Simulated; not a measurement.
# YbSb, PBE +U: a self-consistent calculation at fixed positions

Program: an electronic-structure code (development build), plane waves with its own PAW datasets. The cell is a known structure type with other elements put in, at an estimated volume. It was generated, and needn't be a real material.

## Input

Lengths are in Å, energies in eV and positions fractional. Keys for the starting density, mixing and convergence are left out.

```yaml
crystal:
  lattice:
    - [0.0, 3.10757264, 3.10757264]
    - [3.10757264, 0.0, 3.10757264]
    - [3.10757264, 3.10757264, 0.0]
  atoms:
    - { symbol: Yb, position: [0.0, 0.0, 0.0], spin: 1.0 }
    - { symbol: Sb, position: [0.5, 0.5, 0.5] }
kpoints:
  mp_grid: { grid: [5, 5, 5], shift: [0.0, 0.0, 0.0] }
magnetization:
  spin_polarized: true
scf:
  occupations: { method: gaussian, width: 0.0433 }
hamiltonian:
  pseudopotentials: { kind: paw }
  xc: pbe
  hubbard:
    sites: [{ species: Yb, l: f, u_eff: 2.95 }]
    projectors: all-electron-ortho-atomic
basis:
  ecutwfc: 420
```

## Result

- Free energy: -20280.7826 eV per cell, -10140.3913 eV per atom (its zero depends on the PAW datasets)
- Energy extrapolated to zero smearing: -20280.7802 eV per cell
- Valence electrons: 39
- k-points at the start of the run: 10
- Spin: collinear
- Total spin moment of the cell: about -0.1 μB

Electrons near each atom are the smooth valence density's integral over a sphere (radii in Å: Yb 1.40, Sb 1.40). The spheres may overlap, only waves up to 11 Å⁻¹ are summed, and the values aren't ionic charges. The spin moments are the program's own, from other spheres that don't overlap.

| Atom | Electrons | Spin moment, μB |
|---|---|---|
| Yb 1 | 22.07 | -0.04 |
| Sb 2 | 13.22 | -0.03 |

Eigenvalues of the Hubbard occupation matrices (spin up; spin down):

- Yb 1 4f: 0.97 0.97 0.97 0.99 0.99 0.99 1.00; 0.98 0.98 0.98 0.99 0.99 0.99 1.00

Long-wave Fourier components of the smooth valence density, as its integral over the cell times exp(-iG·r), in electrons:

| h k l | d, Å | Re | Im |
|---|---|---|---|
| 0 0 1 | 3.588 | 7.86 | 0.00 |
| 0 1 0 | 3.588 | 7.86 | 0.00 |
| 1 0 0 | 3.588 | 7.86 | 0.00 |
| 1 1 1 | 3.588 | 7.86 | 0.00 |
| 0 1 1 | 3.108 | 25.9 | 0.00 |
| 1 0 1 | 3.108 | 25.9 | 0.00 |
| 1 1 0 | 3.108 | 25.9 | 0.00 |
| 0 1 -1 | 2.197 | 19.6 | 0.00 |
| 1 0 -1 | 2.197 | 19.6 | 0.00 |
| 1 1 2 | 2.197 | 19.6 | 0.00 |
| 1 -1 0 | 2.197 | 19.6 | 0.00 |
| 1 2 1 | 2.197 | 19.6 | 0.00 |
| 2 1 1 | 2.197 | 19.6 | 0.00 |
| 0 1 2 | 1.874 | 5.78 | 0.00 |

This state isn't known to be the ground state.
